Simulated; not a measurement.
# Ca2Ag2Bi2, r2SCAN: a self-consistent calculation at fixed positions

Program: an electronic-structure code (development build), plane waves with its own PAW datasets. The cell is disordered. It was generated, and needn't be a real material.

## Input

Lengths are in Å, energies in eV and positions fractional. Keys for the starting density, mixing and convergence are left out.

```yaml
crystal:
  lattice:
    - [4.524674, 0.748162, 0.574933]
    - [0.097827, 5.248669, 0.498844]
    - [0.663471, -0.132292, 7.099709]
  atoms:
    - { symbol: Ca, position: [0.49412, 0.116839, 0.379806] }
    - { symbol: Ca, position: [0.758053, 0.493963, 0.017462] }
    - { symbol: Ag, position: [0.862604, 0.395781, 0.5823] }
    - { symbol: Ag, position: [0.259294, 0.704387, 0.680724] }
    - { symbol: Bi, position: [0.536303, 0.050819, 0.857165] }
    - { symbol: Bi, position: [0.125295, 0.796213, 0.207188] }
kpoints:
  mp_grid: { grid: [4, 4, 3], shift: [0.0, 0.5, 0.0] }
magnetization:
  spin_polarized: false
scf:
  occupations: { method: fermi_dirac }
  lower_state_search: "off"
hamiltonian:
  pseudopotentials: { kind: paw }
  xc: r2scan
basis:
  ecutwfc: 500
```

## Result

- Free energy: -43674.8515 eV per cell, -7279.1419 eV per atom (its zero depends on the PAW datasets)
- Energy extrapolated to zero smearing: -43674.8220 eV per cell
- Valence electrons: 88
- k-points at the start of the run: 24
- Spin: not polarised

Electrons near each atom are the smooth valence density's integral over a sphere (radii in Å: Ca 1.40, Ag 1.40, Bi 1.40). The spheres may overlap, only waves up to 11 Å⁻¹ are summed, and the values aren't ionic charges.

| Atom | Electrons |
|---|---|
| Ca 1 | 8.42 |
| Ca 2 | 8.46 |
| Ag 3 | 18.03 |
| Ag 4 | 17.97 |
| Bi 5 | 12.93 |
| Bi 6 | 12.98 |

Long-wave Fourier components of the smooth valence density, as the integral over the cell of the density times exp(-iG·r), in electrons:

| h k l | d, Å | Re | Im |
|---|---|---|---|
| 0 0 1 | 6.965 | -8.62 | 15.3 |
| 0 1 0 | 5.172 | -4.97 | 7.97 |
| 1 0 0 | 4.444 | -0.51 | -2.09 |
| 0 1 1 | 4.231 | 9.26 | -2.08 |
| 1 0 1 | 4.144 | -7.67 | -3.37 |
| 0 1 -1 | 4.078 | 8.00 | 13.3 |
| 1 1 0 | 3.716 | 8.46 | -3.81 |
| 1 1 1 | 3.583 | 2.08 | 7.21 |
| 0 0 2 | 3.482 | -5.32 | -13.5 |
| 1 0 -1 | 3.445 | -6.51 | 7.84 |
| 1 -1 0 | 3.107 | -41.4 | -15.8 |
| 1 0 2 | 3.056 | -3.22 | 0.44 |
| 1 1 -1 | 3.040 | -9.98 | 3.59 |
| 1 -1 1 | 2.970 | 0.46 | -21.0 |

This state isn't known to be the ground state.
